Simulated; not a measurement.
# O3TiLa, PBE with spin-orbit coupling: a self-consistent calculation at fixed positions

Program: an electronic-structure code (development build), plane waves with its own PAW datasets. The cell is strained, with displaced atoms. It was generated, and needn't be a real material.

## Input

Lengths are in Å, energies in eV and positions fractional. Keys for the starting density, mixing and convergence are left out.

```yaml
crystal:
  lattice:
    - [3.908671, -0.01364, 0.166751]
    - [-0.01364, 3.900279, -0.030876]
    - [0.166751, -0.030876, 3.857566]
  atoms:
    - { symbol: O, position: [0.516105, 0.504305, 0.988724] }
    - { symbol: O, position: [0.010691, 0.512211, 0.497772] }
    - { symbol: O, position: [0.500431, 0.015026, 0.482271] }
    - { symbol: Ti, position: [0.465515, 0.481154, 0.513795] }
    - { symbol: La, position: [0.020052, 0.01556, 0.997058] }
kpoints:
  mp_grid: { grid: [5, 5, 5], shift: [0.5, 0.5, 0.5] }
magnetization:
  noncollinear: true
  spin_orbit: true
scf:
  occupations: { method: methfessel_paxton, width: 0.0113 }
hamiltonian:
  pseudopotentials: { kind: paw_fr }
  xc: pbe
basis:
  ecutwfc: 420
```

## Result

- Free energy: -10465.1465 eV per cell, -2093.0293 eV per atom (its zero depends on the PAW datasets)
- Energy extrapolated to zero smearing: -10465.1465 eV per cell
- Valence electrons: 41
- k-points at the start of the run: 63
- Spin: spinor wavefunctions, with every site's spin moment under 0.01 μB

Electrons near each atom are the smooth valence density's integral over a sphere (radii in Å: O 0.95, Ti 1.40, La 1.40). The spheres may overlap, only waves up to 11 Å⁻¹ are summed, and the values aren't ionic charges.

| Atom | Electrons |
|---|---|
| O 1 | 5.77 |
| O 2 | 5.78 |
| O 3 | 5.78 |
| Ti 4 | 12.64 |
| La 5 | 8.21 |

Long-wave Fourier components of the smooth valence density, as the integral over the cell of the density times exp(-iG·r), in electrons:

| h k l | d, Å | Re | Im |
|---|---|---|---|
| 0 1 0 | 3.900 | -7.98 | -1.56 |
| 1 0 0 | 3.898 | -7.83 | -2.43 |
| 0 0 1 | 3.847 | -7.93 | 0.58 |
| 1 0 1 | 2.863 | 6.30 | 1.36 |
| 1 -1 0 | 2.765 | 6.01 | -0.18 |
| 0 1 -1 | 2.760 | 5.94 | 1.90 |
| 1 1 0 | 2.749 | 5.54 | 1.96 |
| 0 1 1 | 2.718 | 5.85 | -0.57 |
| 1 0 -1 | 2.628 | 5.27 | 2.08 |
| 1 -1 1 | 2.326 | 7.51 | 0.73 |
| 1 1 1 | 2.291 | 7.50 | -2.50 |
| 1 1 -1 | 2.186 | 7.08 | -4.64 |
| 1 -1 -1 | 2.173 | 6.82 | -1.66 |
| 0 2 0 | 1.950 | 14.5 | -0.32 |

This state isn't known to be the ground state.
